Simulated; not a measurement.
# NaTi2As2, a composed functional: a self-consistent calculation at fixed positions

Program: an electronic-structure code (development build), plane waves with its own PAW datasets. The cell is a known structure type with other elements put in, at an estimated volume. It was generated, and needn't be a real material.

## Input

Lengths are in Å, energies in eV and positions fractional. Keys for the starting density, mixing and convergence are left out.

```yaml
crystal:
  lattice:
    - [3.74379383, 0.0, 0.0]
    - [-1.87189692, 3.2422228, 0.0]
    - [-1.87189692, 1.08073758, 8.5919038]
  atoms:
    - { symbol: Na, position: [0.0, 0.0, 0.0] }
    - { symbol: Ti, position: [0.2103, 0.7897, 0.6309] }
    - { symbol: Ti, position: [0.7897, 0.2103, 0.3691] }
    - { symbol: As, position: [0.4074, 0.5926, 0.2222] }
    - { symbol: As, position: [0.5926, 0.4074, 0.7778] }
kpoints:
  mp_grid: { grid: [6, 6, 2], shift: [0.0, 0.0, 0.0] }
magnetization:
  spin_polarized: false
scf:
  occupations: { method: fermi_dirac }
  lower_state_search: "off"
hamiltonian:
  pseudopotentials: { kind: paw }
  xc:
    exchange: { pbe: { weight: 1.0, kappa: 0.977, mu: 0.2752 } }
    correlation: lyp
basis:
  ecutwfc: 420
```

## Result

- Free energy: -16305.7825 eV per cell, -3261.1565 eV per atom (its zero depends on the PAW datasets)
- Energy extrapolated to zero smearing: -16305.6983 eV per cell
- Valence electrons: 63
- k-points at the start of the run: 26
- Spin: not polarised

Electrons near each atom are the smooth valence density's integral over a sphere (radii in Å: Na 1.40, Ti 1.40, As 1.40). The spheres may overlap, only waves up to 11 Å⁻¹ are summed, and the values aren't ionic charges.

| Atom | Electrons |
|---|---|
| Na 1 | 8.35 |
| Ti 2 | 10.85 |
| Ti 3 | 10.85 |
| As 4 | 14.31 |
| As 5 | 14.31 |

Long-wave Fourier components of the smooth valence density, as its integral over the cell times exp(-iG·r), in electrons:

| h k l | d, Å | Re | Im |
|---|---|---|---|
| 0 0 1 | 8.592 | -1.68 | 0.00 |
| 0 0 2 | 4.296 | -16.9 | 0.00 |
| 1 0 0 | 3.217 | -7.07 | 0.00 |
| 1 -1 -1 | 3.217 | -7.07 | 0.00 |
| 0 1 0 | 3.217 | -7.07 | 0.00 |
| 0 1 1 | 3.144 | 1.80 | 0.00 |
| 1 0 -1 | 3.144 | 1.80 | 0.00 |
| 1 -1 0 | 3.144 | 1.80 | 0.00 |
| 1 -1 -2 | 2.896 | 0.67 | 0.00 |
| 0 1 -1 | 2.896 | 0.67 | 0.00 |
| 1 0 1 | 2.896 | 0.67 | 0.00 |
| 0 0 3 | 2.864 | 7.78 | 0.00 |
| 0 1 2 | 2.744 | 37.7 | 0.00 |
| 1 0 -2 | 2.744 | 37.7 | 0.00 |

This state isn't known to be the ground state.
